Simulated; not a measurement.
# Ag6Se4S2, a composed functional: a self-consistent calculation at fixed positions

Program: an electronic-structure code (development build), plane waves with its own PAW datasets. The cell is a known structure type with other elements put in, at an estimated volume. It was generated, and needn't be a real material.

## Input

Lengths are in Å, energies in eV and positions fractional. Keys for the starting density, mixing and convergence are left out.

```yaml
crystal:
  lattice:
    - [0.0, 4.192081, 0.0]
    - [7.920912, -2.09604, 0.0]
    - [3.414877, 0.0, -7.698847]
  atoms:
    - { symbol: Ag, position: [0.0568, 0.1136, 0.601] }
    - { symbol: Ag, position: [0.9432, 0.8864, 0.399] }
    - { symbol: Se, position: [0.5192, 0.0384, 0.7801] }
    - { symbol: Se, position: [0.4808, 0.9616, 0.2199] }
    - { symbol: Ag, position: [0.5922, 0.1844, 0.3559] }
    - { symbol: Ag, position: [0.4078, 0.8156, 0.6441] }
    - { symbol: Ag, position: [0.6891, 0.3782, 0.5587] }
    - { symbol: Ag, position: [0.3109, 0.6218, 0.4413] }
    - { symbol: Se, position: [0.1993, 0.3986, 0.3029] }
    - { symbol: Se, position: [0.8007, 0.6014, 0.6971] }
    - { symbol: S, position: [0.1358, 0.2716, 0.9531] }
    - { symbol: S, position: [0.8642, 0.7284, 0.0469] }
kpoints:
  mp_grid: { grid: [5, 3, 3], shift: [0.5, 0.5, 0.5] }
magnetization:
  spin_polarized: false
scf:
  occupations: { method: fermi_dirac }
  lower_state_search: "off"
hamiltonian:
  pseudopotentials: { kind: paw }
  xc: { exchange: { rpbe: 0.75, rpw86: 0.25 }, correlation: pbe }
basis:
  ecutwfc: 420
```

## Result

- Free energy: -69386.6940 eV per cell, -5782.2245 eV per atom (its zero depends on the PAW datasets)
- Energy extrapolated to zero smearing: -69386.4914 eV per cell
- Valence electrons: 190
- k-points at the start of the run: 23
- Spin: not polarised

Electrons near each atom are the smooth valence density's integral over a sphere (radii in Å: Ag 1.40, Se 1.40, S 1.32). The spheres may overlap, only waves up to 11 Å⁻¹ are summed, and the values aren't ionic charges.

| Atom | Electrons |
|---|---|
| Ag 1 | 18.26 |
| Ag 2 | 18.26 |
| Se 3 | 15.04 |
| Se 4 | 15.04 |
| Ag 5 | 18.23 |
| Ag 6 | 18.23 |
| Ag 7 | 18.22 |
| Ag 8 | 18.22 |
| Se 9 | 15.00 |
| Se 10 | 15.00 |
| S 11 | 4.85 |
| S 12 | 4.85 |

Long-wave Fourier components of the smooth valence density, as its integral over the cell times exp(-iG·r), in electrons:

| h k l | d, Å | Re | Im |
|---|---|---|---|
| 0 0 1 | 7.699 | -77.1 | 0.00 |
| 0 1 0 | 7.241 | 18.8 | 0.00 |
| 0 1 1 | 6.836 | -4.19 | 0.00 |
| 0 1 -1 | 4.450 | 13.7 | 0.00 |
| 0 1 2 | 4.171 | -10.1 | 0.00 |
| 1 -1 0 | 4.027 | -20.3 | 0.00 |
| 1 0 0 | 4.027 | -20.3 | 0.00 |
| 0 2 1 | 3.950 | 25.9 | 0.00 |
| 0 0 2 | 3.849 | -13.0 | 0.00 |
| 1 0 1 | 3.746 | -14.1 | 0.00 |
| 1 -1 -1 | 3.746 | -14.1 | 0.00 |
| 0 2 0 | 3.620 | 7.83 | 0.00 |
| 0 2 2 | 3.418 | -21.8 | 0.00 |
| 1 0 -1 | 3.414 | 14.3 | 0.00 |

This state isn't known to be the ground state.
